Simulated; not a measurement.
# Pd2SnTm, PBE: a self-consistent calculation at fixed positions

Program: an electronic-structure code (development build), plane waves with its own PAW datasets. The cell is strained, with displaced atoms. It was generated, and needn't be a real material.

## Input

Lengths are in Å, energies in eV and positions fractional. Keys for the starting density, mixing and convergence are left out.

```yaml
crystal:
  lattice:
    - [-0.070146, 3.433022, 3.486875]
    - [3.367628, 0.028123, 3.388606]
    - [3.454748, 3.421872, -0.058997]
  atoms:
    - { symbol: Pd, position: [0.301118, 0.219328, 0.224388] }
    - { symbol: Pd, position: [0.74671, 0.739804, 0.764641] }
    - { symbol: Sn, position: [0.99715, 0.993997, 0.977394] }
    - { symbol: Tm, position: [0.560607, 0.425113, 0.527854] }
kpoints:
  mp_grid: { grid: [5, 5, 5], shift: [0.5, 0.5, 0.0] }
magnetization:
  spin_polarized: false
scf:
  occupations: { method: fermi_dirac }
  lower_state_search: "off"
hamiltonian:
  pseudopotentials: { kind: paw }
  xc: pbe
basis:
  ecutwfc: 420
```

## Result

- Free energy: -32883.9390 eV per cell, -8220.9847 eV per atom (its zero depends on the PAW datasets)
- Energy extrapolated to zero smearing: -32883.7143 eV per cell
- Valence electrons: 73
- k-points at the start of the run: 63
- Spin: not polarised

Electrons near each atom are the smooth valence density's integral over a sphere (radii in Å: Pd 1.40, Sn 1.40, Tm 1.40). The spheres may overlap, only waves up to 11 Å⁻¹ are summed, and the values aren't ionic charges.

| Atom | Electrons |
|---|---|
| Pd 1 | 17.25 |
| Pd 2 | 17.27 |
| Sn 3 | 12.22 |
| Tm 4 | 20.97 |

Long-wave Fourier components of the smooth valence density, as its integral over the cell times exp(-iG·r), in electrons:

| h k l | d, Å | Re | Im |
|---|---|---|---|
| 1 0 0 | 4.042 | -11.6 | 7.67 |
| 0 0 1 | 4.025 | -4.38 | 4.72 |
| 1 1 1 | 3.936 | -8.76 | 3.48 |
| 0 1 0 | 3.893 | -4.34 | -7.53 |
| 1 1 0 | 3.464 | 0.34 | 2.61 |
| 0 1 1 | 3.444 | 0.20 | 2.47 |
| 1 0 1 | 3.413 | -2.20 | -4.53 |
| 1 0 -1 | 2.500 | 39.0 | -7.18 |
| 2 1 1 | 2.446 | 37.6 | -7.41 |
| 1 1 2 | 2.431 | 38.3 | -0.45 |
| 1 -1 0 | 2.418 | 33.3 | -15.5 |
| 0 1 -1 | 2.417 | 36.3 | 9.29 |
| 1 2 1 | 2.389 | 37.3 | 9.20 |
| 2 1 0 | 2.117 | -1.85 | 3.18 |

This state isn't known to be the ground state.
